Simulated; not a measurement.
# P2Ni2Lu7, r2SCAN: a self-consistent calculation at fixed positions

Program: an electronic-structure code (development build), plane waves with its own PAW datasets. The cell is a known structure type with other elements put in, at an estimated volume. It was generated, and needn't be a real material.

## Input

Lengths are in Å, energies in eV and positions fractional. Keys for the starting density, mixing and convergence are left out.

```yaml
crystal:
  lattice:
    - [-1.816967, 7.18142, 4.463515]
    - [3.633934, 0.0, 0.0]
    - [1.816967, 7.18142, -4.463515]
  atoms:
    - { symbol: P, position: [0.3389, 0.3389, 0.6611] }
    - { symbol: Ni, position: [0.3048, 0.0684, 0.168] }
    - { symbol: Ni, position: [0.832, 0.0684, 0.6952] }
    - { symbol: P, position: [0.7335, 0.2335, 0.2665] }
    - { symbol: Lu, position: [0.0855, 0.7312, 0.6231] }
    - { symbol: Lu, position: [0.3769, 0.7312, 0.9145] }
    - { symbol: Lu, position: [0.0, 0.0, 0.0] }
    - { symbol: Lu, position: [0.716, 0.5823, 0.5514] }
    - { symbol: Lu, position: [0.4486, 0.5823, 0.284] }
    - { symbol: Lu, position: [0.6907, 0.376, 0.9387] }
    - { symbol: Lu, position: [0.0613, 0.376, 0.3093] }
kpoints:
  mp_grid: { grid: [3, 5, 3], shift: [0.5, 0.0, 0.5] }
magnetization:
  spin_polarized: false
scf:
  occupations: { method: fermi_dirac }
  lower_state_search: "off"
hamiltonian:
  pseudopotentials: { kind: paw }
  xc: r2scan
basis:
  ecutwfc: 500
```

## Result

- Free energy: -116422.3037 eV per cell, -10583.8458 eV per atom (its zero depends on the PAW datasets)
- Energy extrapolated to zero smearing: -116422.1658 eV per cell
- Valence electrons: 221
- k-points at the start of the run: 16
- Spin: not polarised

Electrons near each atom are the smooth valence density's integral over a sphere (radii in Å: P 1.39, Ni 1.38, Lu 1.40). The spheres may overlap, only waves up to 11 Å⁻¹ are summed, and the values aren't ionic charges.

| Atom | Electrons |
|---|---|
| P 1 | 4.53 |
| Ni 2 | 17.99 |
| Ni 3 | 17.99 |
| P 4 | 4.57 |
| Lu 5 | 22.95 |
| Lu 6 | 22.95 |
| Lu 7 | 22.78 |
| Lu 8 | 22.97 |
| Lu 9 | 22.97 |
| Lu 10 | 23.07 |
| Lu 11 | 23.07 |

Long-wave Fourier components of the smooth valence density, as its integral over the cell times exp(-iG·r), in electrons:

| h k l | d, Å | Re | Im |
|---|---|---|---|
| 0 0 1 | 7.582 | 12.6 | 0.49 |
| 1 0 0 | 7.582 | 12.6 | -0.49 |
| 1 0 1 | 7.181 | -50.7 | 0.00 |
| 1 0 -1 | 4.463 | 18.1 | -25.6 |
| 1 0 2 | 4.219 | 8.09 | 2.13 |
| 2 0 1 | 4.219 | 8.09 | -2.13 |
| 0 0 2 | 3.791 | 3.21 | -3.83 |
| 2 0 0 | 3.791 | 3.21 | 3.83 |
| 2 0 2 | 3.591 | -19.7 | 0.00 |
| 0 1 1 | 3.523 | 8.48 | 0.00 |
| 1 -1 0 | 3.523 | 8.48 | 0.00 |
| 0 1 0 | 3.366 | -18.6 | 12.4 |
| 1 -1 -1 | 3.366 | -18.6 | 12.4 |
| 0 1 2 | 3.048 | 13.1 | -13.8 |

This state isn't known to be the ground state.
